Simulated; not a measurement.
# SbRh, PBE: a self-consistent calculation at fixed positions

Program: an electronic-structure code (development build), plane waves with its own PAW datasets. The cell is a known structure type with other elements put in, then strained and with its atoms displaced. It was generated, and needn't be a real material.

## Input

Lengths are in Å, energies in eV and positions fractional. Keys for the starting density, mixing and convergence are left out.

```yaml
crystal:
  lattice:
    - [3.33686, 0.013894, -0.011895]
    - [0.013894, 3.262901, 0.038859]
    - [-0.011895, 0.038859, 3.177058]
  atoms:
    - { symbol: Sb, position: [0.062786, 0.963356, 0.980917] }
    - { symbol: Rh, position: [0.463899, 0.507389, 0.500586] }
kpoints:
  mp_grid: { grid: [5, 6, 6], shift: [0.0, 0.0, 0.5] }
magnetization:
  spin_polarized: false
scf:
  occupations: { method: fermi_dirac, width: 0.0244 }
  lower_state_search: "off"
hamiltonian:
  pseudopotentials: { kind: paw }
  xc: pbe
basis:
  ecutwfc: 420
```

## Result

- Free energy: -12887.3875 eV per cell, -6443.6937 eV per atom (its zero depends on the PAW datasets)
- Energy extrapolated to zero smearing: -12887.3867 eV per cell
- Valence electrons: 32
- k-points at the start of the run: 90
- Spin: not polarised

Electrons near each atom are the smooth valence density's integral over a sphere (radii in Å: Sb 1.40, Rh 1.40). The spheres may overlap, only waves up to 11 Å⁻¹ are summed, and the values aren't ionic charges.

| Atom | Electrons |
|---|---|
| Sb 1 | 13.31 |
| Rh 2 | 16.44 |

Long-wave Fourier components of the smooth valence density, as its integral over the cell times exp(-iG·r), in electrons:

| h k l | d, Å | Re | Im |
|---|---|---|---|
| 1 0 0 | 3.337 | -2.49 | -6.37 |
| 0 1 0 | 3.262 | -2.28 | 2.72 |
| 0 0 1 | 3.176 | -2.07 | 1.16 |
| 1 1 0 | 2.343 | 15.1 | 0.38 |
| 1 -1 0 | 2.323 | 13.5 | -1.75 |
| 1 0 -1 | 2.309 | 14.0 | -1.46 |
| 0 1 1 | 2.304 | 14.6 | 1.92 |
| 1 0 1 | 2.292 | 14.5 | -0.02 |
| 0 1 -1 | 2.249 | 14.5 | 0.38 |
| 1 1 1 | 1.896 | -0.52 | -1.32 |
| 1 -1 -1 | 1.895 | -1.82 | -5.37 |
| 1 1 -1 | 1.875 | -0.69 | -2.60 |
| 1 -1 1 | 1.855 | -0.99 | -4.13 |
| 2 0 0 | 1.668 | 7.57 | -1.15 |

This state isn't known to be the ground state.
